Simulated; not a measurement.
# Br, PBE: a self-consistent calculation at fixed positions

Program: an electronic-structure code (development build), plane waves with its own PAW datasets. The cell is a known structure type with other elements put in, then strained and with its atoms displaced. It was generated, and needn't be a real material.

## Input

Lengths are in Å, energies in eV and positions fractional. Keys for the starting density, mixing and convergence are left out.

```yaml
crystal:
  lattice:
    - [-2.472253, 2.445415, 2.70955]
    - [2.381886, -2.35188, 2.538478]
    - [2.438115, 2.317743, -2.622541]
  atoms:
    - { symbol: Br, position: [0.939823, 0.002105, 0.954412] }
kpoints:
  mp_grid: { grid: [5, 5, 5], shift: [0.0, 0.0, 0.5] }
magnetization:
  spin_polarized: false
scf:
  occupations: { method: fermi_dirac }
  lower_state_search: "off"
hamiltonian:
  pseudopotentials: { kind: paw }
  xc: pbe
basis:
  ecutwfc: 420
```

## Result

- Free energy: -2782.0683 eV per cell, -2782.0683 eV per atom (its zero depends on the PAW datasets)
- Energy extrapolated to zero smearing: -2781.9838 eV per cell
- Valence electrons: 7
- k-points at the start of the run: 63
- Spin: not polarised

Electrons near each atom are the smooth valence density's integral over a sphere (radii in Å: Br 1.40). The spheres may overlap, only waves up to 11 Å⁻¹ are summed, and the values aren't ionic charges.

| Atom | Electrons |
|---|---|
| Br 1 | 5.68 |

Long-wave Fourier components of the smooth valence density, as its integral over the cell times exp(-iG·r), in electrons:

| h k l | d, Å | Re | Im |
|---|---|---|---|
| 1 0 -1 | 3.610 | 3.65 | 0.34 |
| 1 0 0 | 3.589 | 3.38 | 1.34 |
| 0 1 0 | 3.488 | 3.51 | -0.05 |
| 0 1 -1 | 3.463 | 3.32 | -1.03 |
| 1 -1 0 | 3.409 | 3.13 | 1.29 |
| 0 0 1 | 3.364 | 3.19 | 0.94 |
| 1 1 -1 | 2.622 | 2.05 | 0.16 |
| 1 -1 -1 | 2.409 | 1.62 | 0.17 |
| 1 -1 1 | 2.380 | 1.22 | 0.98 |
| 2 0 -1 | 2.130 | 0.93 | 0.47 |
| 1 1 0 | 2.069 | 0.87 | 0.33 |
| 1 1 -2 | 2.067 | 0.90 | -0.19 |
| 2 -1 -1 | 2.032 | 0.74 | 0.39 |
| 0 2 -1 | 2.030 | 0.81 | -0.26 |

This state isn't known to be the ground state.
